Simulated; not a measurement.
# Se8P2Cu6, a composed functional: a self-consistent calculation at fixed positions

Program: an electronic-structure code (development build), plane waves with its own PAW datasets. The cell is strained, with displaced atoms. It was generated, and needn't be a real material.

## Input

Lengths are in Å, energies in eV and positions fractional. Keys for the starting density, mixing and convergence are left out.

```yaml
crystal:
  lattice:
    - [7.765352, 0.157403, -0.021111]
    - [0.136328, 6.726601, -0.041454]
    - [-0.017518, -0.039717, 6.368875]
  atoms:
    - { symbol: Se, position: [0.49373, 0.694575, 0.645852] }
    - { symbol: Se, position: [0.003695, 0.323682, 0.157475] }
    - { symbol: P, position: [0.516412, 0.670676, 0.005525] }
    - { symbol: P, position: [0.996512, 0.330423, 0.489249] }
    - { symbol: Se, position: [0.505409, 0.366082, 0.123618] }
    - { symbol: Se, position: [0.996932, 0.629645, 0.616067] }
    - { symbol: Cu, position: [0.256202, 0.170514, 0.985104] }
    - { symbol: Cu, position: [0.249155, 0.8173, 0.49513] }
    - { symbol: Cu, position: [0.74813, 0.177211, 0.986087] }
    - { symbol: Cu, position: [0.755262, 0.82741, 0.501782] }
    - { symbol: Se, position: [0.223928, 0.160206, 0.615891] }
    - { symbol: Se, position: [0.258096, 0.833467, 0.10921] }
    - { symbol: Se, position: [0.774729, 0.173723, 0.596812] }
    - { symbol: Se, position: [0.735296, 0.842511, 0.122685] }
    - { symbol: Cu, position: [0.501354, 0.346908, 0.506397] }
    - { symbol: Cu, position: [0.003352, 0.647341, 0.000112] }
kpoints:
  mp_grid: { grid: [3, 3, 3], shift: [0.0, 0.0, 0.5] }
magnetization:
  spin_polarized: false
scf:
  occupations: { method: fermi_dirac }
  lower_state_search: "off"
hamiltonian:
  pseudopotentials: { kind: paw }
  xc: { exchange: { rpw86: 0.4, rpbe: 0.6 }, correlation: pbe }
basis:
  ecutwfc: 420
```

## Result

- Free energy: -85253.5902 eV per cell, -5328.3494 eV per atom (its zero depends on the PAW datasets)
- Energy extrapolated to zero smearing: -85253.5841 eV per cell
- Valence electrons: 252
- k-points at the start of the run: 14
- Spin: not polarised

Electrons near each atom are the smooth valence density's integral over a sphere (radii in Å: Se 1.40, P 1.39, Cu 1.40). The spheres may overlap, only waves up to 11 Å⁻¹ are summed, and the values aren't ionic charges.

| Atom | Electrons |
|---|---|
| Se 1 | 15.23 |
| Se 2 | 15.33 |
| P 3 | 4.88 |
| P 4 | 5.30 |
| Se 5 | 15.26 |
| Se 6 | 15.31 |
| Cu 7 | 18.58 |
| Cu 8 | 18.68 |
| Cu 9 | 18.53 |
| Cu 10 | 18.62 |
| Se 11 | 15.23 |
| Se 12 | 15.13 |
| Se 13 | 15.29 |
| Se 14 | 15.23 |
| Cu 15 | 18.44 |
| Cu 16 | 18.51 |

Long-wave Fourier components of the smooth valence density, as the integral over the cell of the density times exp(-iG·r), in electrons:

| h k l | d, Å | Re | Im |
|---|---|---|---|
| 1 0 0 | 7.761 | 2.41 | 0.11 |
| 0 1 0 | 6.722 | 5.92 | -0.04 |
| 0 0 1 | 6.368 | -2.57 | 0.72 |
| 1 1 0 | 5.186 | 1.19 | 12.5 |
| 1 -1 0 | 4.982 | -3.63 | -13.1 |
| 1 0 -1 | 4.935 | 15.3 | -1.31 |
| 1 0 1 | 4.911 | 18.9 | -2.19 |
| 0 1 -1 | 4.652 | 0.80 | -22.2 |
| 0 1 1 | 4.595 | -0.36 | -19.2 |
| 1 1 -1 | 4.047 | -15.7 | 3.11 |
| 1 1 1 | 3.996 | -10.9 | -0.69 |
| 1 -1 1 | 3.935 | -11.1 | -3.90 |
| 1 -1 -1 | 3.913 | -12.9 | -2.93 |
| 2 0 0 | 3.880 | -25.7 | -0.80 |

This state isn't known to be the ground state.
